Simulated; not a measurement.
# Ga2Se4Co, PBE with spin-orbit coupling: a self-consistent calculation at fixed positions

Program: an electronic-structure code (development build), plane waves with its own PAW datasets. The cell is a known structure type with other elements put in, at an estimated volume. It was generated, and needn't be a real material.

## Input

Lengths are in Å, energies in eV and positions fractional. Keys for the starting density, mixing and convergence are left out.

```yaml
crystal:
  lattice:
    - [0.0, 5.243714, 0.0]
    - [5.243714, 0.0, 0.0]
    - [2.621857, 2.621857, -5.0723]
  atoms:
    - { symbol: Ga, position: [0.75, 0.25, 0.5] }
    - { symbol: Se, position: [0.3738, 0.4384, 0.7104] }
    - { symbol: Se, position: [0.5616, 0.0842, 0.2896] }
    - { symbol: Se, position: [0.9158, 0.8512, 0.7104] }
    - { symbol: Se, position: [0.1488, 0.6262, 0.2896] }
    - { symbol: Ga, position: [0.5, 0.5, 0.0] }
    - { symbol: Co, position: [0.0, 0.0, 0.0], spin: 3, spin_axis: [0.41729, 0.41729, -0.8073] }
kpoints:
  mp_grid: { grid: [4, 4, 4], shift: [0.0, 0.0, 0.0] }
magnetization:
  noncollinear: true
  spin_orbit: true
scf:
  occupations: { method: fermi_dirac, width: 0.0339 }
hamiltonian:
  pseudopotentials: { kind: paw_fr }
  xc: pbe
basis:
  ecutwfc: 420
```

## Result

- Free energy: -34571.1625 eV per cell, -4938.7375 eV per atom (its zero depends on the PAW datasets)
- Energy extrapolated to zero smearing: -34571.1617 eV per cell
- Valence electrons: 107
- k-points at the start of the run: 64
- Spin: spinor wavefunctions
- Total spin moment of the cell: about (0.0, 0.0, -3.0) μB

Electrons near each atom are the smooth valence density's integral over a sphere (radii in Å: Ga 1.40, Se 1.40, Co 1.39). The spheres may overlap, only waves up to 11 Å⁻¹ are summed, and the values aren't ionic charges. The spin moments are the program's own, under a smooth weight round each atom that overlaps its neighbours', so an atom can show some of a neighbour's spin and they needn't add up to the total.

| Atom | Electrons | Spin moment (x, y, z), μB |
|---|---|---|
| Ga 1 | 12.38 | 0.00, 0.00, -0.02 |
| Se 2 | 15.19 | 0.00, 0.00, -0.10 |
| Se 3 | 15.19 | 0.00, 0.00, -0.10 |
| Se 4 | 15.19 | 0.00, 0.00, -0.10 |
| Se 5 | 15.19 | 0.00, 0.00, -0.10 |
| Ga 6 | 12.52 | 0.00, 0.00, -0.04 |
| Co 7 | 16.38 | 0.00, 0.00, -2.10 |

Long-wave Fourier components of the smooth valence density, as its integral over the cell times exp(-iG·r), in electrons:

| h k l | d, Å | Re | Im |
|---|---|---|---|
| 0 0 1 | 5.072 | 1.52 | 0.00 |
| 0 1 0 | 4.658 | 1.59 | -2.34 |
| 0 1 1 | 4.658 | 1.59 | 2.34 |
| 1 0 0 | 4.658 | 1.59 | 2.34 |
| 1 0 1 | 4.658 | 1.59 | -2.34 |
| 1 1 1 | 3.708 | 12.0 | 0.00 |
| 1 -1 0 | 3.708 | 12.0 | 0.00 |
| 1 1 0 | 2.993 | 31.0 | 40.4 |
| 1 1 2 | 2.993 | 31.0 | -40.4 |
| 1 -1 1 | 2.993 | 31.0 | 40.4 |
| 1 -1 -1 | 2.993 | 31.0 | -40.4 |
| 0 1 2 | 2.842 | 6.08 | -12.1 |
| 0 1 -1 | 2.842 | 6.08 | 12.1 |
| 1 0 2 | 2.842 | 6.08 | 12.1 |

This state isn't known to be the ground state.
